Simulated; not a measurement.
# FeSnCu2S4, a composed functional: a self-consistent calculation at fixed positions

Program: an electronic-structure code (development build), plane waves with its own PAW datasets. The cell is a slab in vacuum. It was generated, and needn't be a real material.

## Input

Lengths are in Å, energies in eV and positions fractional. Keys for the starting density, mixing and convergence are left out.

```yaml
crystal:
  lattice:
    - [5.559247, 0.0, 0.0]
    - [2.78163, 6.141731, 0.0]
    - [0.0, 0.0, 21.17529339]
  atoms:
    - { symbol: Fe, position: [0.862644, 0.171807, 0.50314905], spin: 4.0 }
    - { symbol: Sn, position: [0.322437, 0.371117, 0.5985888] }
    - { symbol: Cu, position: [0.502614, 0.79257, 0.53975023], spin: 1.0 }
    - { symbol: Cu, position: [0.252572, 0.528664, 0.43333782], spin: 1.0 }
    - { symbol: S, position: [0.235007, 0.106371, 0.57809795] }
    - { symbol: S, position: [0.094712, 0.279429, 0.4014112] }
    - { symbol: S, position: [0.834168, 0.884707, 0.46088261] }
    - { symbol: S, position: [0.542057, 0.48394, 0.51574392] }
kpoints:
  mp_grid: { grid: [4, 3, 1], shift: [0.0, 0.0, 0.0] }
magnetization:
  spin_polarized: true
scf:
  occupations: { method: fermi_dirac }
hamiltonian:
  pseudopotentials: { kind: paw }
  xc: { exchange: rpw86, correlation: vwn5 }
efield:
  axis: 3
  dipole_correction: true
basis:
  ecutwfc: 420
```

## Result

- Free energy: -27768.9706 eV per cell, -3471.1213 eV per atom (its zero depends on the PAW datasets)
- Energy extrapolated to zero smearing: -27768.8810 eV per cell
- Valence electrons: 92
- k-points at the start of the run: 7
- Spin: collinear
- Total spin moment of the cell: about 3.7 μB

Electrons near each atom are the smooth valence density's integral over a sphere (radii in Å: Fe 1.40, Sn 1.40, Cu 1.40, S 1.32). The spheres may overlap, only waves up to 11 Å⁻¹ are summed, and the values aren't ionic charges. The spin moments are the program's own, from other spheres that don't overlap.

| Atom | Electrons | Spin moment, μB |
|---|---|---|
| Fe 1 | 15.49 | 2.93 |
| Sn 2 | 12.52 | 0.01 |
| Cu 3 | 18.68 | 0.05 |
| Cu 4 | 18.30 | -0.04 |
| S 5 | 5.73 | 0.04 |
| S 6 | 5.03 | -0.10 |
| S 7 | 5.22 | 0.15 |
| S 8 | 5.76 | 0.05 |

Long-wave Fourier components of the smooth valence density, as the integral over the cell of the density times exp(-iG·r), in electrons:

| h k l | d, Å | Re | Im |
|---|---|---|---|
| 0 0 1 | 21.175 | -84.2 | 3.74 |
| 0 0 2 | 10.588 | 63.7 | -5.93 |
| 0 0 3 | 7.058 | -37.7 | 6.03 |
| 0 1 0 | 6.142 | -12.1 | -6.37 |
| 0 1 1 | 5.899 | 11.3 | 8.73 |
| 0 1 -1 | 5.899 | 7.90 | -0.21 |
| 0 1 2 | 5.313 | -5.01 | -8.04 |
| 0 1 -2 | 5.313 | -0.78 | 9.62 |
| 0 0 4 | 5.294 | 14.0 | -4.73 |
| 1 1 0 | 5.065 | 6.09 | 4.46 |
| 1 0 0 | 5.064 | -11.0 | -18.2 |
| 1 1 1 | 4.926 | -1.62 | -5.55 |
| 1 1 -1 | 4.926 | -13.4 | 0.58 |
| 1 0 1 | 4.925 | 10.5 | 4.22 |

This state isn't known to be the ground state.
